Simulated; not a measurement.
# CrMg7F16, PBEsol +U: a self-consistent calculation at fixed positions

Program: an electronic-structure code (development build), plane waves with its own PAW datasets. The cell is a crystal's, with a point defect. It was generated, and needn't be a real material.

## Input

Lengths are in Å, energies in eV and positions fractional. Keys for the starting density, mixing and convergence are left out.

```yaml
crystal:
  lattice:
    - [4.58030759, 4.58030759, 0.0]
    - [-4.58030759, 4.58030759, 0.0]
    - [0.0, 0.0, 6.04600601]
  atoms:
    - { symbol: Cr, position: [0.0, 0.0, 0.0], spin: 4.0 }
    - { symbol: Mg, position: [0.0, 0.0, 0.5] }
    - { symbol: Mg, position: [0.5, 0.5, 0.0] }
    - { symbol: Mg, position: [0.5, 0.5, 0.5] }
    - { symbol: Mg, position: [0.5, 0.0, 0.25] }
    - { symbol: Mg, position: [0.5, 0.0, 0.75] }
    - { symbol: Mg, position: [0.0, 0.5, 0.25] }
    - { symbol: Mg, position: [0.0, 0.5, 0.75] }
    - { symbol: F, position: [0.317007506, 0.0, 0.0] }
    - { symbol: F, position: [0.304, 0.0, 0.5] }
    - { symbol: F, position: [0.804, 0.5, 0.0] }
    - { symbol: F, position: [0.804, 0.5, 0.5] }
    - { symbol: F, position: [0.682992494, 0.0, 0.0] }
    - { symbol: F, position: [0.696, 0.0, 0.5] }
    - { symbol: F, position: [0.196, 0.5, 0.0] }
    - { symbol: F, position: [0.196, 0.5, 0.5] }
    - { symbol: F, position: [0.5, 0.696, 0.25] }
    - { symbol: F, position: [0.5, 0.696, 0.75] }
    - { symbol: F, position: [0.0, 0.204366075, 0.260671014] }
    - { symbol: F, position: [0.0, 0.204366075, 0.739328986] }
    - { symbol: F, position: [0.5, 0.304, 0.25] }
    - { symbol: F, position: [0.5, 0.304, 0.75] }
    - { symbol: F, position: [0.0, 0.795633925, 0.260671014] }
    - { symbol: F, position: [0.0, 0.795633925, 0.739328986] }
kpoints:
  mp_grid: { grid: [3, 3, 3], shift: [0.0, 0.0, 0.0] }
magnetization:
  spin_polarized: true
scf:
  occupations: { method: fermi_dirac }
hamiltonian:
  pseudopotentials: { kind: paw }
  xc: pbesol
  hubbard:
    projectors: all-electron-ortho-atomic
    sites: [{ species: Cr, l: d, u_eff: 3.6 }]
basis:
  ecutwfc: 420
```

## Result

- Free energy: -29574.6280 eV per cell, -1232.2762 eV per atom (its zero depends on the PAW datasets)
- Energy extrapolated to zero smearing: -29574.6280 eV per cell
- Valence electrons: 196
- k-points at the start of the run: 8
- Spin: collinear
- Total spin moment of the cell: about 4.0 μB

Electrons near each atom are the smooth valence density's integral over a sphere (radii in Å: Cr 1.40, Mg 1.40, F 0.96). The spheres may overlap, only waves up to 11 Å⁻¹ are summed, and the values aren't ionic charges. The spin moments are the program's own, from other spheres that don't overlap.

| Atom | Electrons | Spin moment, μB |
|---|---|---|
| Cr 1 | 13.43 | 3.18 |
| Mg 2 | 10.13 | 0.00 |
| Mg 3 | 10.06 | 0.00 |
| Mg 4 | 10.05 | 0.00 |
| Mg 5 | 10.21 | 0.00 |
| Mg 6 | 10.21 | 0.00 |
| Mg 7 | 10.22 | 0.00 |
| Mg 8 | 10.22 | 0.00 |
| F 9 | 6.79 | -0.01 |
| F 10 | 6.78 | 0.00 |
| F 11 | 6.78 | 0.00 |
| F 12 | 6.78 | 0.00 |
| F 13 | 6.79 | -0.01 |
| F 14 | 6.78 | 0.00 |
| F 15 | 6.78 | 0.00 |
| F 16 | 6.78 | 0.00 |
| F 17 | 6.78 | 0.00 |
| F 18 | 6.78 | 0.00 |
| F 19 | 6.79 | 0.02 |
| F 20 | 6.79 | 0.02 |
| F 21 | 6.78 | 0.00 |
| F 22 | 6.78 | 0.00 |
| F 23 | 6.79 | 0.02 |
| F 24 | 6.79 | 0.02 |

Eigenvalues of the Hubbard occupation matrices (spin up; spin down):

- Cr 1 3d: 0.15 0.99 0.99 0.99 1.00; 0.03 0.04 0.04 0.10 0.11

Long-wave Fourier components of the smooth valence density, as its integral over the cell times exp(-iG·r), in electrons:

| h k l | d, Å | Re | Im |
|---|---|---|---|
| 0 1 0 | 6.478 | 2.12 | 0.00 |
| 1 0 0 | 6.478 | 2.56 | 0.00 |
| 0 0 1 | 6.046 | 1.62 | 0.00 |
| 1 1 0 | 4.580 | 0.89 | 0.00 |
| 1 -1 0 | 4.580 | 0.89 | 0.00 |
| 0 1 1 | 4.420 | 2.58 | 0.00 |
| 0 1 -1 | 4.420 | 2.58 | 0.00 |
| 1 0 1 | 4.420 | 0.44 | 0.00 |
| 1 0 -1 | 4.420 | 0.44 | 0.00 |
| 1 1 1 | 3.651 | 1.39 | 0.00 |
| 1 1 -1 | 3.651 | 1.39 | 0.00 |
| 1 -1 1 | 3.651 | 1.39 | 0.00 |
| 1 -1 -1 | 3.651 | 1.39 | 0.00 |
| 0 2 0 | 3.239 | 69.4 | 0.00 |

This state isn't known to be the ground state.
